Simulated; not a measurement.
# TaMnN2, B3LYP: a self-consistent calculation at fixed positions

Program: an electronic-structure code (development build), plane waves with its own PAW datasets. The cell is a known structure type with other elements put in, at an estimated volume. It was generated, and needn't be a real material.

## Input

Lengths are in Å, energies in eV and positions fractional. Keys for the starting density, mixing and convergence are left out.

```yaml
crystal:
  lattice:
    - [3.158175, 0.0, 0.0]
    - [-1.579088, 2.735064, 0.0]
    - [0.0, -1.823373, 5.853772]
  atoms:
    - { symbol: Ta, position: [0.5, 0.0, 0.5] }
    - { symbol: Mn, position: [0.0, 0.0, 0.0], spin: 4.5 }
    - { symbol: "N", position: [0.119, 0.238, 0.357] }
    - { symbol: "N", position: [0.881, 0.762, 0.643] }
kpoints:
  mp_grid: { grid: [4, 4, 2], shift: [0, 0, 0] }
magnetization:
  spin_polarized: true
scf:
  occupations: { method: fermi_dirac }
hamiltonian:
  pseudopotentials: { kind: paw }
  xc: b3lyp
basis:
  ecutwfc: 420
```

## Result

The hybrid ran on the mesh above. Its free energy and density were then corrected to a 7×7×3 mesh, by adding the change that a BLYP run showed between the two meshes.

- Free energy: -14622.1813 eV per cell, -3655.5453 eV per atom (its zero depends on the PAW datasets)
- Valence electrons: 38
- k-points at the start of the run: 14
- Spin: collinear
- Total spin moment of the cell: about 4.1 μB

Electrons near each atom are the smooth valence density's integral over a sphere (radii in Å: Ta 1.40, Mn 1.40, N 1.02). The spheres may overlap, only waves up to 11 Å⁻¹ are summed, and the values aren't ionic charges. The spin moments are the program's own, from other spheres that don't overlap.

| Atom | Electrons | Spin moment, μB |
|---|---|---|
| Ta 1 | 12.08 | -0.02 |
| Mn 2 | 14.15 | 3.66 |
| N 3 | 5.28 | 0.00 |
| N 4 | 5.28 | 0.00 |

Long-wave Fourier components of the smooth valence density, as its integral over the cell times exp(-iG·r), in electrons:

| h k l | d, Å | Re | Im |
|---|---|---|---|
| 0 0 1 | 5.854 | -2.86 | 0.00 |
| 0 0 2 | 2.927 | 15.0 | 0.00 |
| 0 1 -1 | 2.703 | 8.77 | 0.00 |
| 1 0 0 | 2.703 | 8.77 | 0.00 |
| 1 -1 0 | 2.703 | 8.77 | 0.00 |
| 0 1 0 | 2.611 | 15.3 | 0.00 |
| 1 -1 1 | 2.611 | 15.3 | 0.00 |
| 1 0 -1 | 2.611 | 15.3 | 0.00 |
| 0 1 -2 | 2.321 | 7.80 | 0.00 |
| 1 0 1 | 2.321 | 7.81 | 0.00 |
| 1 -1 -1 | 2.321 | 7.81 | 0.00 |
| 0 1 1 | 2.158 | 0.03 | 0.00 |
| 1 -1 2 | 2.158 | 0.02 | 0.00 |
| 1 0 -2 | 2.158 | 0.02 | 0.00 |

This state isn't known to be the ground state.
